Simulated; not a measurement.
# ZrRb2Cl6, BLYP: a self-consistent calculation at fixed positions

Program: an electronic-structure code (development build), plane waves with its own PAW datasets. The cell matches entry 1010195 of the Crystallography Open Database, at 1.013 times its volume per atom.

## Input

Lengths are in Å, energies in eV and positions fractional. Keys for the starting density, mixing and convergence are left out.

```yaml
crystal:
  lattice:
    - [0.0, 5.1103, 5.1103]
    - [5.1103, 0.0, 5.1103]
    - [5.1103, 5.1103, 0.0]
  atoms:
    - { symbol: Zr, position: [0.0, 0.0, 0.0] }
    - { symbol: Rb, position: [0.25, 0.25, 0.25] }
    - { symbol: Rb, position: [0.75, 0.75, 0.75] }
    - { symbol: Cl, position: [0.76, 0.24, 0.24] }
    - { symbol: Cl, position: [0.24, 0.76, 0.24] }
    - { symbol: Cl, position: [0.24, 0.76, 0.76] }
    - { symbol: Cl, position: [0.76, 0.24, 0.76] }
    - { symbol: Cl, position: [0.24, 0.24, 0.76] }
    - { symbol: Cl, position: [0.76, 0.76, 0.24] }
kpoints:
  mp_grid: { grid: [3, 3, 3], shift: [0.0, 0.0, 0.0] }
magnetization:
  spin_polarized: false
scf:
  occupations: { method: fermi_dirac, width: 0.0566 }
  lower_state_search: "off"
hamiltonian:
  pseudopotentials: { kind: paw }
  xc: blyp
basis:
  ecutwfc: 420
```

## Result

- Free energy: -17281.5293 eV per cell, -1920.1699 eV per atom (its zero depends on the PAW datasets)
- Energy extrapolated to zero smearing: -17281.5293 eV per cell
- Valence electrons: 72
- k-points at the start of the run: 4
- Spin: not polarised

Electrons near each atom are the smooth valence density's integral over a sphere (radii in Å: Zr 1.40, Rb 1.40, Cl 1.28). The spheres may overlap, only waves up to 11 Å⁻¹ are summed, and the values aren't ionic charges.

| Atom | Electrons |
|---|---|
| Zr 1 | 10.04 |
| Rb 2 | 7.42 |
| Rb 3 | 7.42 |
| Cl 4 | 6.26 |
| Cl 5 | 6.26 |
| Cl 6 | 6.26 |
| Cl 7 | 6.26 |
| Cl 8 | 6.26 |
| Cl 9 | 6.26 |

Long-wave Fourier components of the smooth valence density, as its integral over the cell times exp(-iG·r), in electrons:

| h k l | d, Å | Re | Im |
|---|---|---|---|
| 0 0 1 | 5.901 | 11.7 | 0.00 |
| 0 1 0 | 5.901 | 11.7 | 0.00 |
| 1 0 0 | 5.901 | 11.7 | 0.00 |
| 1 1 1 | 5.901 | 11.7 | 0.00 |
| 0 1 1 | 5.110 | 7.09 | 0.00 |
| 1 0 1 | 5.110 | 7.09 | 0.00 |
| 1 1 0 | 5.110 | 7.09 | 0.00 |
| 0 1 -1 | 3.614 | 8.48 | 0.00 |
| 1 0 -1 | 3.614 | 8.48 | 0.00 |
| 1 1 2 | 3.614 | 8.48 | 0.00 |
| 1 -1 0 | 3.614 | 8.48 | 0.00 |
| 1 2 1 | 3.614 | 8.48 | 0.00 |
| 2 1 1 | 3.614 | 8.48 | 0.00 |
| 0 1 2 | 3.082 | 5.49 | 0.00 |

This state isn't known to be the ground state.
